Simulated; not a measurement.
# Pd4Gd4Sn4, PBE: a self-consistent calculation at fixed positions

Program: an electronic-structure code (development build), plane waves with its own PAW datasets. The cell is a known structure type with other elements put in, then strained and with its atoms displaced. It was generated, and needn't be a real material.

## Input

Lengths are in Å, energies in eV and positions fractional. Keys for the starting density, mixing and convergence are left out.

```yaml
crystal:
  lattice:
    - [7.085222, 0.099201, -0.398356]
    - [0.062076, 4.457021, 0.026348]
    - [-0.428508, 0.045294, 7.742738]
  atoms:
    - { symbol: Pd, position: [0.180503, 0.272054, 0.079039] }
    - { symbol: Pd, position: [0.332183, 0.730056, 0.584993] }
    - { symbol: Pd, position: [0.68694, 0.264446, 0.421248] }
    - { symbol: Pd, position: [0.794832, 0.757932, 0.917383] }
    - { symbol: Gd, position: [0.983667, 0.384481, 0.705578] }
    - { symbol: Gd, position: [0.500773, 0.748202, 0.243083] }
    - { symbol: Gd, position: [0.480564, 0.20565, 0.761245] }
    - { symbol: Gd, position: [0.004215, 0.806889, 0.28552] }
    - { symbol: Sn, position: [0.339541, 0.227807, 0.3852] }
    - { symbol: Sn, position: [0.19421, 0.7616, 0.921786] }
    - { symbol: Sn, position: [0.770174, 0.209028, 0.12223] }
    - { symbol: Sn, position: [0.685502, 0.776026, 0.580389] }
kpoints:
  mp_grid: { grid: [3, 4, 3], shift: [0.5, 0.0, 0.0] }
magnetization:
  spin_polarized: false
scf:
  occupations: { method: fermi_dirac }
  lower_state_search: "off"
hamiltonian:
  pseudopotentials: { kind: paw }
  xc: pbe
basis:
  ecutwfc: 420
```

## Result

- Free energy: -89293.7247 eV per cell, -7441.1437 eV per atom (its zero depends on the PAW datasets)
- Energy extrapolated to zero smearing: -89292.1180 eV per cell
- Valence electrons: 200
- k-points at the start of the run: 19
- Spin: not polarised

Electrons near each atom are the smooth valence density's integral over a sphere (radii in Å: Pd 1.40, Gd 1.40, Sn 1.40). The spheres may overlap, only waves up to 11 Å⁻¹ are summed, and the values aren't ionic charges.

| Atom | Electrons |
|---|---|
| Pd 1 | 17.55 |
| Pd 2 | 17.60 |
| Pd 3 | 17.85 |
| Pd 4 | 17.43 |
| Gd 5 | 16.03 |
| Gd 6 | 16.18 |
| Gd 7 | 16.03 |
| Gd 8 | 16.00 |
| Sn 9 | 12.78 |
| Sn 10 | 12.59 |
| Sn 11 | 12.62 |
| Sn 12 | 12.82 |

Long-wave Fourier components of the smooth valence density, as its integral over the cell times exp(-iG·r), in electrons:

| h k l | d, Å | Re | Im |
|---|---|---|---|
| 0 0 1 | 7.706 | -6.42 | -4.44 |
| 1 0 0 | 7.050 | -8.68 | 2.69 |
| 1 0 -1 | 5.517 | 24.8 | -4.73 |
| 1 0 1 | 4.935 | 26.1 | -3.49 |
| 0 1 0 | 4.455 | 0.46 | 4.71 |
| 0 1 1 | 3.881 | -1.46 | -10.2 |
| 0 0 2 | 3.853 | -6.41 | -1.02 |
| 0 1 -1 | 3.834 | 8.16 | 10.7 |
| 1 1 0 | 3.817 | -8.31 | 6.36 |
| 1 -1 0 | 3.718 | -8.23 | 0.30 |
| 1 0 -2 | 3.552 | 9.29 | 2.88 |
| 2 0 0 | 3.525 | -14.7 | 1.51 |
| 1 1 -1 | 3.488 | -13.4 | 21.2 |
| 1 -1 -1 | 3.445 | 13.7 | 14.5 |

This state isn't known to be the ground state.
